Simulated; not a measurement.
# Ba2Br2F2, PBE: a self-consistent calculation at fixed positions

Program: an electronic-structure code (development build), plane waves with its own PAW datasets. The cell is strained, with displaced atoms. It was generated, and needn't be a real material.

## Input

Lengths are in Å, energies in eV and positions fractional. Keys for the starting density, mixing and convergence are left out.

```yaml
crystal:
  lattice:
    - [4.490639, 0.044066, 0.044693]
    - [0.044066, 4.491332, 0.027387]
    - [0.073771, 0.045205, 7.606898]
  atoms:
    - { symbol: Ba, position: [0.231269, 0.297556, 0.149998] }
    - { symbol: Ba, position: [0.730986, 0.765266, 0.842248] }
    - { symbol: Br, position: [0.259195, 0.253047, 0.636555] }
    - { symbol: Br, position: [0.718122, 0.79675, 0.375475] }
    - { symbol: F, position: [0.762313, 0.266337, 0.989909] }
    - { symbol: F, position: [0.282286, 0.798458, 0.99476] }
kpoints:
  mp_grid: { grid: [4, 4, 3], shift: [0.0, 0.0, 0.0] }
magnetization:
  spin_polarized: false
scf:
  occupations: { method: fermi_dirac }
  lower_state_search: "off"
hamiltonian:
  pseudopotentials: { kind: paw }
  xc: pbe
basis:
  ecutwfc: 420
```

## Result

- Free energy: -19094.3186 eV per cell, -3182.3864 eV per atom (its zero depends on the PAW datasets)
- Energy extrapolated to zero smearing: -19094.3186 eV per cell
- Valence electrons: 48
- k-points at the start of the run: 26
- Spin: not polarised

Electrons near each atom are the smooth valence density's integral over a sphere (radii in Å: Ba 1.40, Br 1.40, F 0.96). The spheres may overlap, only waves up to 11 Å⁻¹ are summed, and the values aren't ionic charges.

| Atom | Electrons |
|---|---|
| Ba 1 | 7.38 |
| Ba 2 | 7.42 |
| Br 3 | 6.09 |
| Br 4 | 6.07 |
| F 5 | 6.74 |
| F 6 | 6.75 |

Long-wave Fourier components of the smooth valence density, as its integral over the cell times exp(-iG·r), in electrons:

| h k l | d, Å | Re | Im |
|---|---|---|---|
| 0 0 1 | 7.605 | 14.2 | 1.23 |
| 0 1 0 | 4.490 | 1.41 | -0.23 |
| 1 0 0 | 4.489 | -2.04 | 0.04 |
| 1 0 1 | 3.899 | -2.26 | -0.83 |
| 0 1 1 | 3.887 | -1.97 | 0.26 |
| 0 1 -1 | 3.847 | 1.57 | -1.11 |
| 1 0 -1 | 3.833 | 2.19 | 0.29 |
| 0 0 2 | 3.803 | 8.00 | 1.08 |
| 1 1 0 | 3.206 | -3.51 | -2.64 |
| 1 -1 0 | 3.144 | 1.69 | 2.96 |
| 1 1 1 | 2.978 | 10.9 | -3.48 |
| 1 1 -1 | 2.931 | 9.37 | -3.85 |
| 1 0 2 | 2.930 | -12.5 | -0.95 |
| 0 1 2 | 2.919 | -9.75 | 1.97 |

This state isn't known to be the ground state.
